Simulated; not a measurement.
# P2Sr3O8, a composed functional: a self-consistent calculation at fixed positions

Program: an electronic-structure code (development build), plane waves with its own PAW datasets. The cell matches entry 8103716 of the Crystallography Open Database, at 0.967 times its volume per atom.

## Input

Lengths are in Å, energies in eV and positions fractional. Keys for the starting density, mixing and convergence are left out.

```yaml
crystal:
  lattice:
    - [7.1979892, 0.0, 0.0]
    - [5.23419384, 4.94108341, 0.0]
    - [5.23419384, 2.08028809, 4.48181611]
  atoms:
    - { symbol: P, position: [0.412, 0.412, 0.412] }
    - { symbol: P, position: [0.588, 0.588, 0.588] }
    - { symbol: Sr, position: [0.0, 0.0, 0.0] }
    - { symbol: O, position: [0.279, 0.279, 0.753] }
    - { symbol: O, position: [0.753, 0.279, 0.279] }
    - { symbol: O, position: [0.279, 0.753, 0.279] }
    - { symbol: O, position: [0.721, 0.721, 0.247] }
    - { symbol: O, position: [0.721, 0.247, 0.721] }
    - { symbol: O, position: [0.247, 0.721, 0.721] }
    - { symbol: O, position: [0.333, 0.333, 0.333] }
    - { symbol: O, position: [0.667, 0.667, 0.667] }
    - { symbol: Sr, position: [0.208, 0.208, 0.208] }
    - { symbol: Sr, position: [0.792, 0.792, 0.792] }
kpoints:
  mp_grid: { grid: [4, 4, 4], shift: [0.0, 0.0, 0.0] }
magnetization:
  spin_polarized: false
scf:
  occupations: { method: gaussian, width: 0.0235 }
  lower_state_search: "off"
hamiltonian:
  pseudopotentials: { kind: paw }
  xc: { exchange: r2scan, correlation: pbe }
basis:
  ecutwfc: 500
```

## Result

- Free energy: -16752.0526 eV per cell, -1288.6194 eV per atom (its zero depends on the PAW datasets)
- Energy extrapolated to zero smearing: -16752.0526 eV per cell
- Valence electrons: 88
- k-points at the start of the run: 13
- Spin: not polarised

Electrons near each atom are the smooth valence density's integral over a sphere (radii in Å: P 1.39, Sr 1.40, O 0.95). The spheres may overlap, only waves up to 11 Å⁻¹ are summed, and the values aren't ionic charges.

| Atom | Electrons |
|---|---|
| P 1 | 9.93 |
| P 2 | 9.93 |
| Sr 3 | 8.01 |
| O 4 | 5.98 |
| O 5 | 5.98 |
| O 6 | 5.98 |
| O 7 | 5.98 |
| O 8 | 5.98 |
| O 9 | 5.98 |
| O 10 | 5.94 |
| O 11 | 5.94 |
| Sr 12 | 8.07 |
| Sr 13 | 8.07 |

Long-wave Fourier components of the smooth valence density, as its integral over the cell times exp(-iG·r), in electrons:

| h k l | d, Å | Re | Im |
|---|---|---|---|
| 1 1 1 | 6.511 | -4.12 | 0.00 |
| 0 1 0 | 4.482 | -3.75 | 0.00 |
| 1 0 0 | 4.482 | -3.75 | 0.00 |
| 0 0 1 | 4.482 | -3.75 | 0.00 |
| 1 0 1 | 4.165 | 3.22 | 0.00 |
| 1 1 0 | 4.165 | 3.22 | 0.00 |
| 0 1 1 | 4.165 | 3.22 | 0.00 |
| 2 1 1 | 3.350 | -4.10 | 0.00 |
| 1 1 2 | 3.350 | -4.10 | 0.00 |
| 1 2 1 | 3.350 | -4.10 | 0.00 |
| 2 2 2 | 3.255 | -9.35 | 0.00 |
| 2 1 2 | 2.979 | 7.76 | 0.00 |
| 2 2 1 | 2.979 | 7.76 | 0.00 |
| 1 2 2 | 2.979 | 7.76 | 0.00 |

This state isn't known to be the ground state.
